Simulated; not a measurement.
# BiCsMg2Ba, PBE: a self-consistent calculation at fixed positions

Program: an electronic-structure code (development build), plane waves with its own PAW datasets. The cell is a crystal's, with a point defect. It was generated, and needn't be a real material.

## Input

Lengths are in Å, energies in eV and positions fractional. Keys for the starting density, mixing and convergence are left out.

```yaml
crystal:
  lattice:
    - [2.380633, 4.240522, 0.127635]
    - [-2.588883, 4.360755, -0.088129]
    - [0.364935, 0.038577, 8.712538]
  atoms:
    - { symbol: Bi, position: [0.363638, 0.309274, 0.223478] }
    - { symbol: Cs, position: [0.690088, 0.745696, 0.749713] }
    - { symbol: Mg, position: [0.348868, 0.35249, 0.636726] }
    - { symbol: Mg, position: [0.670616, 0.651344, 0.393961] }
    - { symbol: Ba, position: [0.023872, 0.010651, 0.011354] }
kpoints:
  mp_grid: { grid: [4, 4, 2], shift: [0.5, 0.5, 0.5] }
magnetization:
  spin_polarized: false
scf:
  occupations: { method: fermi_dirac }
  lower_state_search: "off"
hamiltonian:
  pseudopotentials: { kind: paw }
  xc: pbe
basis:
  ecutwfc: 420
```

## Result

- Free energy: -27862.3439 eV per cell, -5572.4688 eV per atom (its zero depends on the PAW datasets)
- Energy extrapolated to zero smearing: -27862.2823 eV per cell
- Valence electrons: 54
- k-points at the start of the run: 16
- Spin: not polarised

Electrons near each atom are the smooth valence density's integral over a sphere (radii in Å: Bi 1.40, Cs 1.40, Mg 1.40, Ba 1.40). The spheres may overlap, only waves up to 11 Å⁻¹ are summed, and the values aren't ionic charges.

| Atom | Electrons |
|---|---|
| Bi 1 | 12.93 |
| Cs 2 | 6.79 |
| Mg 3 | 8.90 |
| Mg 4 | 8.74 |
| Ba 5 | 7.42 |

Long-wave Fourier components of the smooth valence density, as its integral over the cell times exp(-iG·r), in electrons:

| h k l | d, Å | Re | Im |
|---|---|---|---|
| 0 0 1 | 8.688 | -2.79 | -5.23 |
| 0 1 0 | 4.384 | -8.08 | -5.42 |
| 0 0 2 | 4.344 | -8.98 | -4.56 |
| 1 1 0 | 4.297 | -10.1 | 6.88 |
| 1 0 0 | 4.202 | -12.0 | -3.91 |
| 0 1 -1 | 4.028 | 16.6 | -5.28 |
| 1 0 1 | 3.905 | 7.19 | 0.03 |
| 1 1 1 | 3.870 | 8.50 | 1.70 |
| 1 1 -1 | 3.833 | 7.81 | 0.65 |
| 0 1 1 | 3.809 | 6.03 | -0.50 |
| 1 0 -1 | 3.672 | 11.3 | -6.31 |
| 0 1 -2 | 3.199 | 20.6 | 5.44 |
| 1 0 2 | 3.146 | -4.27 | 6.85 |
| 1 1 2 | 3.074 | 24.5 | -9.05 |

This state isn't known to be the ground state.
